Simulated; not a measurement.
# Pd2S2, PBE +U: a self-consistent calculation at fixed positions

Program: an electronic-structure code (development build), plane waves with its own PAW datasets. The cell is a known structure type with other elements put in, at an estimated volume. It was generated, and needn't be a real material.

## Input

Lengths are in Å, energies in eV and positions fractional. Keys for the starting density, mixing and convergence are left out.

```yaml
crystal:
  lattice:
    - [5.28294787, 2.64147393, 2.64147393]
    - [2.64147393, 5.28294787, 2.64147393]
    - [2.64147393, 2.64147393, 5.28294787]
  atoms:
    - { symbol: Pd, position: [0.0, 0.0, 0.0], spin: 2.0 }
    - { symbol: Pd, position: [0.5, 0.5, 0.5], spin: 2.0 }
    - { symbol: S, position: [0.25, 0.25, 0.25] }
    - { symbol: S, position: [0.75, 0.75, 0.75] }
kpoints:
  mp_grid: { grid: [6, 6, 6], shift: [0.5, 0.5, 0.5] }
magnetization:
  spin_polarized: true
scf:
  occupations: { method: fermi_dirac, width: 0.0252 }
hamiltonian:
  pseudopotentials: { kind: paw }
  xc: pbe
  hubbard:
    projectors: all-electron-ortho-atomic
    sites: [{ species: Pd, l: d, u_eff: 3.36 }]
basis:
  ecutwfc: 420
```

## Result

- Free energy: -15747.7202 eV per cell, -3936.9301 eV per atom (its zero depends on the PAW datasets)
- Energy extrapolated to zero smearing: -15747.7186 eV per cell
- Valence electrons: 48
- k-points at the start of the run: 28
- Spin: collinear, with every site's spin moment under 0.01 μB

Electrons near each atom are the smooth valence density's integral over a sphere (radii in Å: Pd 1.40, S 1.32). The spheres may overlap, only waves up to 11 Å⁻¹ are summed, and the values aren't ionic charges.

| Atom | Electrons |
|---|---|
| Pd 1 | 17.10 |
| Pd 2 | 17.10 |
| S 3 | 5.13 |
| S 4 | 5.13 |

Long-wave Fourier components of the smooth valence density, as its integral over the cell times exp(-iG·r), in electrons:

| h k l | d, Å | Re | Im |
|---|---|---|---|
| 0 1 1 | 3.050 | 18.4 | 0.00 |
| 1 0 1 | 3.050 | 18.4 | 0.00 |
| 1 1 0 | 3.050 | 18.4 | 0.00 |
| 2 2 2 | 3.050 | 18.4 | 0.00 |
| 1 1 2 | 2.642 | 24.7 | 0.00 |
| 1 2 1 | 2.642 | 24.7 | 0.00 |
| 2 1 1 | 2.642 | 24.7 | 0.00 |
| 0 1 -1 | 1.868 | 14.4 | 0.00 |
| 1 0 -1 | 1.868 | 14.4 | 0.00 |
| 1 -1 0 | 1.868 | 14.4 | 0.00 |
| 3 2 3 | 1.868 | 14.4 | 0.00 |
| 3 3 2 | 1.868 | 14.4 | 0.00 |
| 2 3 3 | 1.868 | 14.4 | 0.00 |
| 0 0 2 | 1.593 | 9.56 | 0.00 |

This state isn't known to be the ground state.
